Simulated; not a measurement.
# CoH3Tb, r2SCAN +U: a self-consistent calculation at fixed positions

Program: an electronic-structure code (development build), plane waves with its own PAW datasets. The cell is a known structure type with other elements put in, at an estimated volume. It was generated, and needn't be a real material.

## Input

Lengths are in Å, energies in eV and positions fractional. Keys for the starting density, mixing and convergence are left out.

```yaml
crystal:
  lattice:
    - [3.56861807, 0.0, 0.0]
    - [0.0, 3.56861807, 0.0]
    - [0.0, 0.0, 3.56861807]
  atoms:
    - { symbol: Co, position: [0.0, 0.0, 0.0], spin: 3.0 }
    - { symbol: H, position: [0.5, 0.0, 0.0] }
    - { symbol: H, position: [0.0, 0.5, 0.0] }
    - { symbol: H, position: [0.0, 0.0, 0.5] }
    - { symbol: Tb, position: [0.5, 0.5, 0.5], spin: 6.0 }
kpoints:
  mp_grid: { grid: [5, 5, 5], shift: [0.5, 0.5, 0.5] }
magnetization:
  spin_polarized: true
scf:
  occupations: { method: fermi_dirac }
hamiltonian:
  pseudopotentials: { kind: paw }
  xc: r2scan
  hubbard:
    projectors: all-electron-ortho-atomic
    sites:
      - { species: Co, l: d, u_eff: 1.53 }
      - { species: Tb, l: f, u_eff: 6.73 }
basis:
  ecutwfc: 500
```

## Result

- Free energy: -15137.2944 eV per cell, -3027.4589 eV per atom (its zero depends on the PAW datasets)
- Energy extrapolated to zero smearing: -15137.2680 eV per cell
- Valence electrons: 39
- k-points at the start of the run: 63 (the crystal's symmetry wasn't imposed)
- Spin: collinear
- Total spin moment of the cell: about 8.4 μB

Electrons near each atom are the smooth valence density's integral over a sphere (radii in Å: Co 1.39, H 0.66, Tb 1.40). The spheres may overlap, only waves up to 11 Å⁻¹ are summed, and the values aren't ionic charges. The spin moments are the program's own, from other spheres that don't overlap.

| Atom | Electrons | Spin moment, μB |
|---|---|---|
| Co 1 | 16.92 | 1.37 |
| H 2 | 0.70 | -0.01 |
| H 3 | 0.70 | -0.01 |
| H 4 | 0.70 | -0.02 |
| Tb 5 | 16.86 | 6.28 |

Long-wave Fourier components of the smooth valence density, as its integral over the cell times exp(-iG·r), in electrons:

| h k l | d, Å | Re | Im |
|---|---|---|---|
| 0 0 1 | 3.569 | 1.42 | 0.00 |
| 0 1 0 | 3.569 | 1.44 | 0.00 |
| 1 0 0 | 3.569 | 1.44 | 0.00 |
| 0 1 1 | 2.523 | 20.7 | 0.00 |
| 0 1 -1 | 2.523 | 20.7 | 0.00 |
| 1 0 1 | 2.523 | 20.7 | 0.00 |
| 1 0 -1 | 2.523 | 20.7 | 0.00 |
| 1 1 0 | 2.523 | 20.7 | 0.00 |
| 1 -1 0 | 2.523 | 20.7 | 0.00 |
| 1 1 1 | 2.060 | 0.59 | 0.00 |
| 1 1 -1 | 2.060 | 0.59 | 0.00 |
| 1 -1 1 | 2.060 | 0.59 | 0.00 |
| 1 -1 -1 | 2.060 | 0.59 | 0.00 |
| 0 0 2 | 1.784 | 16.1 | 0.00 |

This state isn't known to be the ground state. An open f shell has many self-consistent states, and a run often ends in a higher one.
